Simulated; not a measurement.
# O6Rh2Ca2, LDA +U: a self-consistent calculation at fixed positions

Program: an electronic-structure code (development build), plane waves with its own PAW datasets. The cell is a known structure type with other elements put in, at an estimated volume. It was generated, and needn't be a real material.

## Input

Lengths are in Å, energies in eV and positions fractional. Keys for the starting density, mixing and convergence are left out.

```yaml
crystal:
  lattice:
    - [3.13931291, 0.0, 0.0]
    - [1.56965645, -4.91858967, 0.0]
    - [0.0, 0.0, -7.27981257]
  atoms:
    - { symbol: O, position: [0.6296, 0.7408, 0.9447] }
    - { symbol: O, position: [0.3704, 0.2592, 0.4447] }
    - { symbol: O, position: [0.3704, 0.2592, 0.0553] }
    - { symbol: O, position: [0.6296, 0.7408, 0.5553] }
    - { symbol: O, position: [0.9331, 0.1338, 0.75] }
    - { symbol: O, position: [0.0669, 0.8662, 0.25] }
    - { symbol: Rh, position: [0.0, 0.0, 0.0], spin: 0.12 }
    - { symbol: Rh, position: [0.0, 0.0, 0.5], spin: 0.12 }
    - { symbol: Ca, position: [0.2498, 0.5004, 0.75] }
    - { symbol: Ca, position: [0.7502, 0.4996, 0.25] }
kpoints:
  mp_grid: { grid: [6, 4, 3], shift: [0.5, 0.0, 0.5] }
magnetization:
  spin_polarized: true
scf:
  occupations: { method: fermi_dirac, width: 0.0537 }
hamiltonian:
  pseudopotentials: { kind: paw }
  xc: lda
  hubbard:
    projectors: all-electron-ortho-atomic
    sites:
      - { species: Rh, l: d, u_eff: 2.41 }
      - { species: O, l: p, u_eff: 0.0 }
    v: [{ species: [Rh, O], l: [d, p], v: 0.91, r_cut: 2.322 }]
basis:
  ecutwfc: 420
```

## Result

- Free energy: -19435.3871 eV per cell, -1943.5387 eV per atom (its zero depends on the PAW datasets)
- Energy extrapolated to zero smearing: -19435.3827 eV per cell
- Valence electrons: 90
- k-points at the start of the run: 36 (the crystal's symmetry wasn't imposed)
- Spin: collinear
- Total spin moment of the cell: about 0.0 μB

Electrons near each atom are the smooth valence density's integral over a sphere (radii in Å: O 0.95, Rh 1.40, Ca 1.40). The spheres may overlap, only waves up to 11 Å⁻¹ are summed, and the values aren't ionic charges. The spin moments are the program's own, from other spheres that don't overlap.

| Atom | Electrons | Spin moment, μB |
|---|---|---|
| O 1 | 5.61 | 0.05 |
| O 2 | 5.61 | -0.05 |
| O 3 | 5.61 | 0.05 |
| O 4 | 5.61 | -0.05 |
| O 5 | 5.69 | 0.00 |
| O 6 | 5.69 | 0.00 |
| Rh 7 | 16.79 | 0.41 |
| Rh 8 | 16.79 | -0.41 |
| Ca 9 | 8.63 | 0.00 |
| Ca 10 | 8.63 | 0.00 |

Long-wave Fourier components of the smooth valence density, as its integral over the cell times exp(-iG·r), in electrons:

| h k l | d, Å | Re | Im |
|---|---|---|---|
| 0 1 0 | 4.919 | 18.3 | 0.00 |
| 0 1 1 | 4.075 | 0.57 | 0.00 |
| 0 1 -1 | 4.075 | -0.57 | 0.00 |
| 0 0 2 | 3.640 | 16.3 | 0.00 |
| 1 0 0 | 2.991 | 16.8 | 0.00 |
| 1 1 0 | 2.991 | 16.8 | 0.00 |
| 0 1 2 | 2.926 | 24.9 | 0.00 |
| 0 1 -2 | 2.926 | 24.9 | 0.00 |
| 1 0 1 | 2.766 | 2.87 | 0.00 |
| 1 0 -1 | 2.766 | -2.88 | 0.00 |
| 1 1 1 | 2.766 | -2.87 | 0.00 |
| 1 1 -1 | 2.766 | 2.88 | 0.00 |
| 0 2 0 | 2.459 | 10.6 | 0.00 |
| 0 2 1 | 2.330 | 7.62 | 0.00 |

This state isn't known to be the ground state.
